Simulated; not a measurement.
# Cs2Cr2Cl5, r2SCAN: a self-consistent calculation at fixed positions

Program: an electronic-structure code (development build), plane waves with its own PAW datasets. The cell is a crystal's, with a point defect. It was generated, and needn't be a real material.

## Input

Lengths are in Å, energies in eV and positions fractional. Keys for the starting density, mixing and convergence are left out.

```yaml
crystal:
  lattice:
    - [3.483691, 6.256327, -0.015057]
    - [-3.514011, 6.273832, -0.02274]
    - [0.00659, -0.018719, 6.368316]
  atoms:
    - { symbol: Cs, position: [0.333601, 0.327252, 0.739927] }
    - { symbol: Cs, position: [0.667746, 0.668144, 0.260712] }
    - { symbol: Cr, position: [0.996564, 0.003946, 0.000568] }
    - { symbol: Cr, position: [0.00197, 0.003213, 0.49988] }
    - { symbol: Cl, position: [0.324228, 0.838235, 0.774317] }
    - { symbol: Cl, position: [0.155142, 0.1609, 0.274662] }
    - { symbol: Cl, position: [0.842059, 0.311178, 0.769764] }
    - { symbol: Cl, position: [0.689047, 0.160682, 0.276358] }
    - { symbol: Cl, position: [0.838356, 0.845846, 0.781172] }
kpoints:
  mp_grid: { grid: [3, 3, 3], shift: [0.5, 0.5, 0.5] }
magnetization:
  spin_polarized: false
scf:
  occupations: { method: gaussian, width: 0.1266 }
  lower_state_search: "off"
hamiltonian:
  pseudopotentials: { kind: paw }
  xc: r2scan
basis:
  ecutwfc: 500
```

## Result

- Free energy: -23563.3790 eV per cell, -2618.1532 eV per atom (its zero depends on the PAW datasets)
- Energy extrapolated to zero smearing: -23563.3209 eV per cell
- Valence electrons: 81
- k-points at the start of the run: 14
- Spin: not polarised

Electrons near each atom are the smooth valence density's integral over a sphere (radii in Å: Cs 1.40, Cr 1.40, Cl 1.28). The spheres may overlap, only waves up to 11 Å⁻¹ are summed, and the values aren't ionic charges.

| Atom | Electrons |
|---|---|
| Cs 1 | 6.68 |
| Cs 2 | 6.68 |
| Cr 3 | 13.05 |
| Cr 4 | 12.99 |
| Cl 5 | 6.23 |
| Cl 6 | 6.25 |
| Cl 7 | 6.27 |
| Cl 8 | 6.26 |
| Cl 9 | 6.24 |

Long-wave Fourier components of the smooth valence density, as its integral over the cell times exp(-iG·r), in electrons:

| h k l | d, Å | Re | Im |
|---|---|---|---|
| 0 0 1 | 6.368 | 0.04 | 5.95 |
| 1 1 0 | 6.265 | 23.3 | -5.81 |
| 0 1 0 | 6.122 | 29.3 | -6.40 |
| 1 0 0 | 6.097 | 23.1 | 5.55 |
| 1 1 -1 | 4.479 | 6.11 | -2.39 |
| 1 1 1 | 4.453 | -4.92 | 2.57 |
| 0 1 -1 | 4.424 | 3.49 | 4.06 |
| 1 0 -1 | 4.406 | -4.69 | -1.16 |
| 0 1 1 | 4.403 | -3.13 | 0.44 |
| 1 0 1 | 4.402 | 6.12 | 3.01 |
| 1 2 0 | 3.594 | 24.6 | -1.71 |
| 2 1 0 | 3.579 | 15.8 | 0.42 |
| 1 -1 0 | 3.499 | 24.1 | 1.95 |
| 0 0 2 | 3.184 | -5.59 | 6.06 |

This state isn't known to be the ground state.
